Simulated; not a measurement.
# V2O8Ce2, PBE: a self-consistent calculation at fixed positions

Program: an electronic-structure code (development build), plane waves with its own PAW datasets. The cell matches entry 7223689 of the Crystallography Open Database, at 1.015 times its volume per atom.

## Input

Lengths are in Å, energies in eV and positions fractional. Keys for the starting density, mixing and convergence are left out.

```yaml
crystal:
  lattice:
    - [-3.709614, 3.709614, 3.258411]
    - [3.709614, -3.709614, 3.258411]
    - [3.709614, 3.709614, -3.258411]
  atoms:
    - { symbol: V, position: [0.625, 0.375, 0.25] }
    - { symbol: V, position: [0.375, 0.625, 0.75] }
    - { symbol: O, position: [0.6349, 0.2066, 0.4283] }
    - { symbol: O, position: [0.2066, 0.2783, 0.5717] }
    - { symbol: O, position: [0.2783, 0.2066, 0.0717] }
    - { symbol: O, position: [0.2066, 0.6349, 0.9283] }
    - { symbol: O, position: [0.3651, 0.7934, 0.5717] }
    - { symbol: O, position: [0.7934, 0.3651, 0.0717] }
    - { symbol: O, position: [0.7217, 0.7934, 0.9283] }
    - { symbol: O, position: [0.7934, 0.7217, 0.4283] }
    - { symbol: Ce, position: [0.875, 0.125, 0.75] }
    - { symbol: Ce, position: [0.125, 0.875, 0.25] }
kpoints:
  mp_grid: { grid: [4, 4, 4], shift: [0.0, 0.0, 0.0] }
magnetization:
  spin_polarized: false
scf:
  occupations: { method: fermi_dirac }
  lower_state_search: "off"
hamiltonian:
  pseudopotentials: { kind: paw }
  xc: pbe
basis:
  ecutwfc: 420
```

## Result

- Free energy: -23531.6064 eV per cell, -1960.9672 eV per atom (its zero depends on the PAW datasets)
- Energy extrapolated to zero smearing: -23531.3224 eV per cell
- Valence electrons: 98
- k-points at the start of the run: 13
- Spin: not polarised

Electrons near each atom are the smooth valence density's integral over a sphere (radii in Å: V 1.40, O 0.95, Ce 1.40). The spheres may overlap, only waves up to 11 Å⁻¹ are summed, and the values aren't ionic charges.

| Atom | Electrons |
|---|---|
| V 1 | 14.74 |
| V 2 | 14.74 |
| O 3 | 5.72 |
| O 4 | 5.72 |
| O 5 | 5.72 |
| O 6 | 5.72 |
| O 7 | 5.72 |
| O 8 | 5.72 |
| O 9 | 5.72 |
| O 10 | 5.72 |
| Ce 11 | 9.24 |
| Ce 12 | 9.24 |

Long-wave Fourier components of the smooth valence density, as its integral over the cell times exp(-iG·r), in electrons:

| h k l | d, Å | Re | Im |
|---|---|---|---|
| 0 1 0 | 4.896 | -6.93 | 0.00 |
| 0 1 -1 | 4.896 | 6.93 | 0.00 |
| 1 0 0 | 4.896 | -6.93 | 0.00 |
| 1 0 -1 | 4.896 | -6.93 | 0.00 |
| 1 -1 1 | 3.710 | -38.4 | 0.00 |
| 1 -1 -1 | 3.710 | 38.4 | 0.00 |
| 0 1 1 | 2.957 | -15.6 | 0.00 |
| 0 1 -2 | 2.957 | 15.6 | 0.00 |
| 1 0 1 | 2.957 | 15.6 | 0.00 |
| 1 0 -2 | 2.957 | 15.6 | 0.00 |
| 1 -2 0 | 2.957 | 15.6 | 0.00 |
| 1 -2 1 | 2.957 | 15.6 | 0.00 |
| 2 -1 0 | 2.957 | 15.6 | 0.00 |
| 2 -1 -1 | 2.957 | -15.6 | 0.00 |

This state isn't known to be the ground state.
